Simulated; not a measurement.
# TeH2, a composed functional: a self-consistent calculation at fixed positions

Program: an electronic-structure code (development build), plane waves with its own PAW datasets. The cell is a known structure type with other elements put in, then strained and with its atoms displaced. It was generated, and needn't be a real material.

## Input

Lengths are in Å, energies in eV and positions fractional. Keys for the starting density, mixing and convergence are left out.

```yaml
crystal:
  lattice:
    - [0.039741, 3.217167, 3.262097]
    - [3.206973, 0.030087, 3.271751]
    - [3.217024, 3.236872, 0.020035]
  atoms:
    - { symbol: Te, position: [0.971559, 0.001605, 0.038913] }
    - { symbol: H, position: [0.225244, 0.279467, 0.272959] }
    - { symbol: H, position: [0.744397, 0.745999, 0.722375] }
kpoints:
  mp_grid: { grid: [5, 5, 5], shift: [0.0, 0.5, 0.0] }
magnetization:
  spin_polarized: false
scf:
  occupations: { method: cold, width: 0.0873 }
  lower_state_search: "off"
hamiltonian:
  pseudopotentials: { kind: paw }
  xc: { exchange: r2scan, correlation: pbe }
basis:
  ecutwfc: 500
```

## Result

- Free energy: -7021.9482 eV per cell, -2340.6494 eV per atom (its zero depends on the PAW datasets)
- Energy extrapolated to zero smearing: -7021.9481 eV per cell
- Valence electrons: 18
- k-points at the start of the run: 63
- Spin: not polarised

Electrons near each atom are the smooth valence density's integral over a sphere (radii in Å: Te 1.40, H 0.66). The spheres may overlap, only waves up to 11 Å⁻¹ are summed, and the values aren't ionic charges.

| Atom | Electrons |
|---|---|
| Te 1 | 13.72 |
| H 2 | 0.43 |
| H 3 | 0.43 |

Long-wave Fourier components of the smooth valence density, as the integral over the cell of the density times exp(-iG·r), in electrons:

| h k l | d, Å | Re | Im |
|---|---|---|---|
| 1 1 1 | 3.753 | 11.2 | -0.82 |
| 0 0 1 | 3.722 | 10.4 | -2.67 |
| 0 1 0 | 3.706 | 10.7 | -0.09 |
| 1 0 0 | 3.691 | 10.7 | 1.94 |
| 1 1 0 | 3.257 | 8.50 | 1.69 |
| 1 0 1 | 3.212 | 8.55 | -0.83 |
| 0 1 1 | 3.192 | 8.24 | -2.42 |
| 2 1 1 | 2.290 | 7.79 | 0.82 |
| 1 2 1 | 2.290 | 7.81 | -0.65 |
| 0 1 -1 | 2.283 | 7.70 | 1.50 |
| 1 1 2 | 2.282 | 7.43 | -2.12 |
| 1 0 -1 | 2.269 | 7.18 | 2.88 |
| 1 -1 0 | 2.247 | 7.57 | 1.44 |
| 2 2 1 | 1.967 | 5.63 | 0.56 |

This state isn't known to be the ground state.
